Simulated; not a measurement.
# In, a composed functional: a self-consistent calculation at fixed positions

Program: an electronic-structure code (development build), plane waves with its own PAW datasets. The system is an isolated atom, molecule or cluster in a periodic box.

## Input

Lengths are in Å, energies in eV and positions fractional. Keys for the starting density, mixing and convergence are left out.

```yaml
crystal:
  lattice:
    - [9.052308, 0.0, 0.0]
    - [0.0, 9.682434, 0.0]
    - [0.0, 0.0, 8.290513]
  atoms:
    - { symbol: In, position: [0.83489, 0.184015, 0.644197] }
kpoints:
  mp_grid: { grid: [1, 1, 1], shift: [0.0, 0.0, 0.0] }
magnetization:
  spin_polarized: false
scf:
  occupations: { method: gaussian, width: 0.102 }
  lower_state_search: "off"
hamiltonian:
  pseudopotentials: { kind: paw }
  xc: { exchange: { slater: 0.65, rpbe: 0.35 }, correlation: pbesol }
basis:
  ecutwfc: 420
```

## Result

- Free energy: -5479.1136 eV per cell, -5479.1136 eV per atom (its zero depends on the PAW datasets)
- Energy extrapolated to zero smearing: -5479.0602 eV per cell
- Valence electrons: 13
- k-points at the start of the run: 1
- Spin: not polarised

Electrons near each atom are the smooth valence density's integral over a sphere (radii in Å: In 1.40). The spheres may overlap, only waves up to 11 Å⁻¹ are summed, and the values aren't ionic charges.

| Atom | Electrons |
|---|---|
| In 1 | 11.25 |

Long-wave Fourier components of the smooth valence density, as its integral over the cell times exp(-iG·r), in electrons:

| h k l | d, Å | Re | Im |
|---|---|---|---|
| 0 1 0 | 9.682 | 4.88 | -11.1 |
| 1 0 0 | 9.052 | 6.11 | 10.3 |
| 0 0 1 | 8.290 | -7.33 | 9.35 |
| 1 1 0 | 6.612 | 11.2 | -1.33 |
| 1 -1 0 | 6.612 | -6.57 | 9.15 |
| 0 1 1 | 6.297 | 5.27 | 9.84 |
| 0 1 -1 | 6.297 | -10.8 | 2.76 |
| 1 0 1 | 6.114 | -11.0 | -1.45 |
| 1 0 -1 | 6.114 | 4.03 | -10.3 |
| 1 1 1 | 5.170 | -5.43 | 8.93 |
| 1 1 -1 | 5.170 | -7.37 | -7.40 |
| 1 -1 1 | 5.170 | -2.92 | -10.0 |
| 1 -1 -1 | 5.170 | 10.4 | -0.44 |
| 0 2 0 | 4.841 | -6.83 | -7.45 |

This state isn't known to be the ground state.
